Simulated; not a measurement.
# Ba2Cl6Cs2, revPBE: a self-consistent calculation at fixed positions

Program: an electronic-structure code (development build), plane waves with its own PAW datasets. The cell is a known structure type with other elements put in, at an estimated volume. It was generated, and needn't be a real material.

## Input

Lengths are in Å, energies in eV and positions fractional. Keys for the starting density, mixing and convergence are left out.

```yaml
crystal:
  lattice:
    - [3.859081, 6.684122, 0.0]
    - [-3.859081, 6.684122, 0.0]
    - [0.0, 0.0, 6.604711]
  atoms:
    - { symbol: Ba, position: [0.0, 0.0, 0.0] }
    - { symbol: Ba, position: [0.0, 0.0, 0.5] }
    - { symbol: Cl, position: [0.153, 0.153, 0.25] }
    - { symbol: Cl, position: [0.847, 0.306, 0.75] }
    - { symbol: Cl, position: [0.694, 0.153, 0.25] }
    - { symbol: Cl, position: [0.847, 0.847, 0.75] }
    - { symbol: Cl, position: [0.153, 0.694, 0.25] }
    - { symbol: Cl, position: [0.306, 0.847, 0.75] }
    - { symbol: Cs, position: [0.3333, 0.3334, 0.75] }
    - { symbol: Cs, position: [0.6666, 0.6667, 0.25] }
kpoints:
  mp_grid: { grid: [3, 3, 3], shift: [0.0, 0.0, 0.5] }
magnetization:
  spin_polarized: false
scf:
  occupations: { method: fermi_dirac }
  lower_state_search: "off"
hamiltonian:
  pseudopotentials: { kind: paw }
  xc: revpbe
basis:
  ecutwfc: 420
```

## Result

- Free energy: -29777.0914 eV per cell, -2977.7091 eV per atom (its zero depends on the PAW datasets)
- Energy extrapolated to zero smearing: -29777.0914 eV per cell
- Valence electrons: 80
- k-points at the start of the run: 8
- Spin: not polarised

Electrons near each atom are the smooth valence density's integral over a sphere (radii in Å: Ba 1.40, Cl 1.28, Cs 1.40). The spheres may overlap, only waves up to 11 Å⁻¹ are summed, and the values aren't ionic charges.

| Atom | Electrons |
|---|---|
| Ba 1 | 7.78 |
| Ba 2 | 7.78 |
| Cl 3 | 6.38 |
| Cl 4 | 6.38 |
| Cl 5 | 6.38 |
| Cl 6 | 6.38 |
| Cl 7 | 6.38 |
| Cl 8 | 6.38 |
| Cs 9 | 6.68 |
| Cs 10 | 6.68 |

Long-wave Fourier components of the smooth valence density, as its integral over the cell times exp(-iG·r), in electrons:

| h k l | d, Å | Re | Im |
|---|---|---|---|
| 0 1 0 | 6.684 | 18.6 | 0.00 |
| 1 0 0 | 6.684 | 18.6 | 0.00 |
| 1 1 0 | 6.684 | 18.6 | 0.00 |
| 0 1 1 | 4.698 | 1.79 | 0.00 |
| 0 1 -1 | 4.698 | -1.79 | 0.00 |
| 1 0 1 | 4.698 | 1.79 | 0.00 |
| 1 0 -1 | 4.698 | -1.79 | 0.00 |
| 1 1 1 | 4.698 | -1.79 | 0.00 |
| 1 1 -1 | 4.698 | 1.79 | 0.00 |
| 1 -1 0 | 3.859 | 10.4 | 0.01 |
| 1 2 0 | 3.859 | 10.4 | 0.00 |
| 2 1 0 | 3.859 | 10.4 | 0.00 |
| 0 2 0 | 3.342 | -7.13 | 0.00 |
| 2 0 0 | 3.342 | -7.13 | 0.00 |

This state isn't known to be the ground state.
